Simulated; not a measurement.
# BInSc2Hf, PBEsol with spin-orbit coupling: a self-consistent calculation at fixed positions

Program: an electronic-structure code (development build), plane waves with its own PAW datasets. The cell is a crystal's, with a point defect. It was generated, and needn't be a real material.

## Input

Lengths are in Å, energies in eV and positions fractional. Keys for the starting density, mixing and convergence are left out.

```yaml
crystal:
  lattice:
    - [4.476524, -0.002771, 0.094495]
    - [-0.002771, 4.469906, 0.004337]
    - [0.094495, 0.004337, 4.718927]
  atoms:
    - { symbol: B, position: [0.493259, 0.48099, 0.507987] }
    - { symbol: In, position: [0.003592, 0.004139, 0.983966] }
    - { symbol: Sc, position: [0.99252, 0.495999, 0.466496] }
    - { symbol: Hf, position: [0.487643, 0.965472, 0.495996] }
    - { symbol: Sc, position: [0.521281, 0.517723, 0.968129] }
kpoints:
  mp_grid: { grid: [4, 4, 4], shift: [0.5, 0.5, 0.0] }
magnetization:
  noncollinear: true
  spin_orbit: true
scf:
  occupations: { method: fermi_dirac, width: 0.0156 }
hamiltonian:
  pseudopotentials: { kind: paw_fr }
  xc: pbesol
basis:
  ecutwfc: 420
```

## Result

- Free energy: -25520.8045 eV per cell, -5104.1609 eV per atom (its zero depends on the PAW datasets)
- Energy extrapolated to zero smearing: -25520.8044 eV per cell
- Valence electrons: 64
- k-points at the start of the run: 32
- Spin: spinor wavefunctions, with every site's spin moment under 0.01 μB

Electrons near each atom are the smooth valence density's integral over a sphere (radii in Å: B 1.15, In 1.40, Sc 1.40, Hf 1.40). The spheres may overlap, only waves up to 11 Å⁻¹ are summed, and the values aren't ionic charges.

| Atom | Electrons |
|---|---|
| B 1 | 3.16 |
| In 2 | 11.60 |
| Sc 3 | 9.76 |
| Hf 4 | 24.10 |
| Sc 5 | 9.69 |

Long-wave Fourier components of the smooth valence density, as its integral over the cell times exp(-iG·r), in electrons:

| h k l | d, Å | Re | Im |
|---|---|---|---|
| 0 0 1 | 4.716 | -13.8 | 0.55 |
| 1 0 0 | 4.474 | -13.4 | -0.47 |
| 0 1 0 | 4.470 | 11.9 | 4.79 |
| 1 0 1 | 3.314 | 15.0 | 0.29 |
| 0 1 1 | 3.247 | -8.00 | -2.73 |
| 0 1 -1 | 3.241 | -7.89 | -3.40 |
| 1 0 -1 | 3.181 | 14.8 | 3.37 |
| 1 -1 0 | 3.164 | -8.16 | 2.13 |
| 1 1 0 | 3.160 | -7.77 | -7.42 |
| 1 1 1 | 2.663 | 31.7 | 6.59 |
| 1 -1 1 | 2.662 | 32.4 | 1.34 |
| 1 -1 -1 | 2.594 | 31.5 | -5.44 |
| 1 1 -1 | 2.589 | 30.8 | -0.18 |
| 0 0 2 | 2.358 | 30.2 | 5.71 |

This state isn't known to be the ground state.
